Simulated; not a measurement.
# SnAuMg, r2SCAN: a self-consistent calculation at fixed positions

Program: an electronic-structure code (development build), plane waves with its own PAW datasets. The cell is a slab in vacuum. It was generated, and needn't be a real material.

## Input

Lengths are in Å, energies in eV and positions fractional. Keys for the starting density, mixing and convergence are left out.

```yaml
crystal:
  lattice:
    - [4.391482, 0.0, 0.0]
    - [-2.199108, 3.755214, 0.0]
    - [0.0, 0.0, 18.87500312]
  atoms:
    - { symbol: Sn, position: [0.090021, 0.867395, 0.45033105] }
    - { symbol: Au, position: [0.39567, 0.564051, 0.50989207] }
    - { symbol: Mg, position: [0.803715, 0.305192, 0.54966895] }
kpoints:
  mp_grid: { grid: [5, 5, 1], shift: [0.5, 0.0, 0.0] }
magnetization:
  spin_polarized: false
scf:
  occupations: { method: fermi_dirac }
  lower_state_search: "off"
hamiltonian:
  pseudopotentials: { kind: paw }
  xc: r2scan
efield:
  axis: 3
  dipole_correction: true
  amplitude: 0.244
basis:
  ecutwfc: 500
```

## Result

- Free energy: -21127.8751 eV per cell, -7042.6250 eV per atom (its zero depends on the PAW datasets)
- Energy extrapolated to zero smearing: -21127.8546 eV per cell
- Valence electrons: 43
- k-points at the start of the run: 13
- Spin: not polarised

Electrons near each atom are the smooth valence density's integral over a sphere (radii in Å: Sn 1.40, Au 1.40, Mg 1.40). The spheres may overlap, only waves up to 11 Å⁻¹ are summed, and the values aren't ionic charges.

| Atom | Electrons |
|---|---|
| Sn 1 | 12.24 |
| Au 2 | 18.06 |
| Mg 3 | 9.09 |

Long-wave Fourier components of the smooth valence density, as its integral over the cell times exp(-iG·r), in electrons:

| h k l | d, Å | Re | Im |
|---|---|---|---|
| 0 0 1 | 18.875 | -41.2 | -0.10 |
| 0 0 2 | 9.438 | 36.3 | -0.07 |
| 0 0 3 | 6.292 | -29.2 | 0.62 |
| 0 0 4 | 4.719 | 21.2 | -1.51 |
| 1 -1 0 | 3.792 | 0.83 | 2.54 |
| 1 0 0 | 3.789 | -0.30 | -6.49 |
| 0 0 5 | 3.775 | -13.5 | 2.55 |
| 0 1 0 | 3.755 | -8.91 | 5.37 |
| 1 -1 1 | 3.718 | -4.63 | -5.32 |
| 1 -1 -1 | 3.718 | 2.58 | -0.57 |
| 1 0 1 | 3.715 | -2.42 | 4.04 |
| 1 0 -1 | 3.715 | 3.95 | 8.81 |
| 0 1 1 | 3.683 | 12.9 | -8.77 |
| 0 1 -1 | 3.683 | 5.03 | -1.70 |

This state isn't known to be the ground state.
